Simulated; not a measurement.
# Cu4Ni4, PBE: a self-consistent calculation at fixed positions

Program: an electronic-structure code (development build), plane waves with its own PAW datasets. The cell is a known structure type with other elements put in, then strained and with its atoms displaced. It was generated, and needn't be a real material.

## Input

Lengths are in Å, energies in eV and positions fractional. Keys for the starting density, mixing and convergence are left out.

```yaml
crystal:
  lattice:
    - [6.231726, -0.090519, -0.036162]
    - [-0.053353, 3.574611, -0.022429]
    - [-0.027988, -0.029452, 4.666918]
  atoms:
    - { symbol: Cu, position: [0.182079, 0.278558, 0.148667] }
    - { symbol: Cu, position: [0.300133, 0.762354, 0.632835] }
    - { symbol: Cu, position: [0.698563, 0.247647, 0.383423] }
    - { symbol: Cu, position: [0.852656, 0.805219, 0.880546] }
    - { symbol: Ni, position: [0.031076, 0.266262, 0.604408] }
    - { symbol: Ni, position: [0.457103, 0.752445, 0.099394] }
    - { symbol: Ni, position: [0.530333, 0.263441, 0.888678] }
    - { symbol: Ni, position: [0.929894, 0.732388, 0.4028] }
kpoints:
  mp_grid: { grid: [3, 5, 4], shift: [0.5, 0.5, 0.5] }
magnetization:
  spin_polarized: false
scf:
  occupations: { method: fermi_dirac }
  lower_state_search: "off"
hamiltonian:
  pseudopotentials: { kind: paw }
  xc: pbe
basis:
  ecutwfc: 420
```

## Result

- Free energy: -49855.1053 eV per cell, -6231.8882 eV per atom (its zero depends on the PAW datasets)
- Energy extrapolated to zero smearing: -49854.9168 eV per cell
- Valence electrons: 148
- k-points at the start of the run: 30
- Spin: not polarised

Electrons near each atom are the smooth valence density's integral over a sphere (radii in Å: Cu 1.40, Ni 1.38). The spheres may overlap, only waves up to 11 Å⁻¹ are summed, and the values aren't ionic charges.

| Atom | Electrons |
|---|---|
| Cu 1 | 18.56 |
| Cu 2 | 18.58 |
| Cu 3 | 18.75 |
| Cu 4 | 18.57 |
| Ni 5 | 18.27 |
| Ni 6 | 18.07 |
| Ni 7 | 18.05 |
| Ni 8 | 18.29 |

Long-wave Fourier components of the smooth valence density, as its integral over the cell times exp(-iG·r), in electrons:

| h k l | d, Å | Re | Im |
|---|---|---|---|
| 1 0 0 | 6.229 | 5.87 | 0.58 |
| 0 0 1 | 4.666 | -2.07 | 0.68 |
| 1 0 -1 | 3.757 | -29.9 | -5.48 |
| 1 0 1 | 3.713 | -25.3 | -3.24 |
| 0 1 0 | 3.573 | -0.17 | -0.68 |
| 1 -1 0 | 3.140 | -1.76 | 3.30 |
| 2 0 0 | 3.115 | 8.70 | 10.3 |
| 1 1 0 | 3.061 | 1.11 | 6.45 |
| 0 1 -1 | 2.855 | 11.3 | -2.40 |
| 0 1 1 | 2.820 | -5.84 | 7.97 |
| 1 -1 1 | 2.611 | 30.8 | 0.98 |
| 2 0 -1 | 2.605 | 22.5 | -5.79 |
| 1 -1 -1 | 2.599 | 21.8 | 4.29 |
| 1 1 -1 | 2.579 | -12.5 | -1.50 |

This state isn't known to be the ground state.
